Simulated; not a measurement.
# Ba4Zn2As4, a composed functional: a self-consistent calculation at fixed positions

Program: an electronic-structure code (development build), plane waves with its own PAW datasets. The cell is a known structure type with other elements put in, at an estimated volume. It was generated, and needn't be a real material.

## Input

Lengths are in Å, energies in eV and positions fractional. Keys for the starting density, mixing and convergence are left out.

```yaml
crystal:
  lattice:
    - [0.0, 0.0, 6.512157]
    - [6.890545, 0.0, 0.0]
    - [3.445273, 6.684522, -3.256078]
  atoms:
    - { symbol: Ba, position: [0.3597, 0.83148, 0.7194] }
    - { symbol: Ba, position: [0.6403, 0.16852, 0.2806] }
    - { symbol: Ba, position: [0.1403, 0.55088, 0.2806] }
    - { symbol: Ba, position: [0.8597, 0.44912, 0.7194] }
    - { symbol: Zn, position: [0.25, 0.0, 0.0] }
    - { symbol: Zn, position: [0.75, 0.0, 0.0] }
    - { symbol: As, position: [0.10649, 0.09359, 0.21298] }
    - { symbol: As, position: [0.89351, 0.90641, 0.78702] }
    - { symbol: As, position: [0.39351, 0.30657, 0.78702] }
    - { symbol: As, position: [0.60649, 0.69343, 0.21298] }
kpoints:
  mp_grid: { grid: [2, 2, 2], shift: [0, 0, 0] }
magnetization:
  spin_polarized: false
scf:
  occupations: { method: gaussian, width: 0.2071 }
hamiltonian:
  pseudopotentials: { kind: paw }
  xc: { preset: r2scan0, exx: 0.203 }
basis:
  ecutwfc: 500
```

## Result

The hybrid ran on the mesh above. Its free energy and density were then corrected to a 3×3×3 mesh, by adding the change that an r2SCAN run showed between the two meshes.

- Free energy: -49974.9805 eV per cell, -4997.4981 eV per atom (its zero depends on the PAW datasets)
- Valence electrons: 124
- k-points at the start of the run: 5
- Spin: not polarised

Electrons near each atom are the smooth valence density's integral over a sphere (radii in Å: Ba 1.40, Zn 1.40, As 1.40). The spheres may overlap, only waves up to 11 Å⁻¹ are summed, and the values aren't ionic charges.

| Atom | Electrons |
|---|---|
| Ba 1 | 7.35 |
| Ba 2 | 7.35 |
| Ba 3 | 7.35 |
| Ba 4 | 7.35 |
| Zn 5 | 11.36 |
| Zn 6 | 11.36 |
| As 7 | 14.19 |
| As 8 | 14.19 |
| As 9 | 14.19 |
| As 10 | 14.19 |

Long-wave Fourier components of the smooth valence density, as the integral over the cell of the density times exp(-iG·r), in electrons:

| h k l | d, Å | Re | Im |
|---|---|---|---|
| 0 0 1 | 6.684 | 29.0 | 0.00 |
| 0 1 0 | 6.125 | 28.1 | 0.00 |
| 0 1 1 | 6.125 | 28.1 | 0.00 |
| 1 1 1 | 3.863 | -25.4 | 0.00 |
| 1 -1 0 | 3.863 | 25.4 | 0.00 |
| 1 -1 -2 | 3.863 | -25.4 | 0.00 |
| 1 1 -1 | 3.863 | 25.4 | 0.00 |
| 0 1 2 | 3.742 | 18.5 | 0.00 |
| 0 1 -1 | 3.742 | 18.5 | 0.00 |
| 0 2 1 | 3.445 | -30.6 | 0.00 |
| 0 0 2 | 3.342 | -36.3 | 0.00 |
| 2 0 -1 | 3.256 | 41.1 | 0.00 |
| 0 2 0 | 3.062 | 11.3 | 0.00 |
| 0 2 2 | 3.062 | 11.3 | 0.00 |

This state isn't known to be the ground state.
